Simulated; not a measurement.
# Ag8Lu2, a composed functional: a self-consistent calculation at fixed positions

Program: an electronic-structure code (development build), plane waves with its own PAW datasets. The cell is strained, with displaced atoms. It was generated, and needn't be a real material.

## Input

Lengths are in Å, energies in eV and positions fractional. Keys for the starting density, mixing and convergence are left out.

```yaml
crystal:
  lattice:
    - [-3.235599, 3.360317, 6.267901]
    - [3.37139, -3.217263, 2.085417]
    - [3.481307, 3.398708, 2.200147]
  atoms:
    - { symbol: Ag, position: [0.413689, 0.215998, 0.588725] }
    - { symbol: Ag, position: [0.904271, 0.705007, 0.609517] }
    - { symbol: Ag, position: [0.197346, 0.603503, 0.785475] }
    - { symbol: Ag, position: [0.688636, 0.071641, 0.799047] }
    - { symbol: Ag, position: [0.092968, 0.288891, 0.420992] }
    - { symbol: Ag, position: [0.621747, 0.815024, 0.406915] }
    - { symbol: Ag, position: [0.308284, 0.903368, 0.210609] }
    - { symbol: Ag, position: [0.780121, 0.376386, 0.228841] }
    - { symbol: Lu, position: [0.005691, 0.004946, 0.004498] }
    - { symbol: Lu, position: [0.503266, 0.505988, 0.994856] }
kpoints:
  mp_grid: { grid: [3, 4, 4], shift: [0.0, 0.0, 0.0] }
magnetization:
  spin_polarized: false
scf:
  occupations: { method: gaussian, width: 0.2212 }
  lower_state_search: "off"
hamiltonian:
  pseudopotentials: { kind: paw }
  xc:
    exchange: { pbe: { weight: 1.0, kappa: 1.034, mu: 0.121 } }
    correlation: pbe
basis:
  ecutwfc: 420
```

## Result

- Free energy: -89292.8054 eV per cell, -8929.2805 eV per atom (its zero depends on the PAW datasets)
- Energy extrapolated to zero smearing: -89292.7630 eV per cell
- Valence electrons: 202
- k-points at the start of the run: 26
- Spin: not polarised

Electrons near each atom are the smooth valence density's integral over a sphere (radii in Å: Ag 1.40, Lu 1.40). The spheres may overlap, only waves up to 11 Å⁻¹ are summed, and the values aren't ionic charges.

| Atom | Electrons |
|---|---|
| Ag 1 | 18.12 |
| Ag 2 | 18.11 |
| Ag 3 | 18.08 |
| Ag 4 | 18.15 |
| Ag 5 | 18.09 |
| Ag 6 | 18.15 |
| Ag 7 | 18.09 |
| Ag 8 | 18.13 |
| Lu 9 | 22.87 |
| Lu 10 | 22.90 |

Long-wave Fourier components of the smooth valence density, as its integral over the cell times exp(-iG·r), in electrons:

| h k l | d, Å | Re | Im |
|---|---|---|---|
| 1 0 0 | 7.010 | -2.47 | 3.50 |
| 1 0 1 | 4.988 | -0.14 | -0.44 |
| 0 0 1 | 4.811 | 3.14 | 1.74 |
| 0 1 0 | 4.764 | 4.79 | -0.34 |
| 1 -1 0 | 4.659 | 11.5 | 1.52 |
| 0 1 1 | 4.028 | -3.72 | -0.35 |
| 1 1 1 | 3.605 | 7.11 | -8.43 |
| 2 0 1 | 3.584 | 16.0 | 4.93 |
| 2 0 0 | 3.505 | 10.3 | -7.33 |
| 1 1 0 | 3.476 | 9.86 | 3.82 |
| 1 0 -1 | 3.392 | -3.94 | -3.39 |
| 1 -1 -1 | 3.390 | 14.6 | -0.93 |
| 2 -1 0 | 3.356 | 0.20 | 3.33 |
| 1 -1 1 | 3.305 | 8.54 | 2.45 |

This state isn't known to be the ground state.
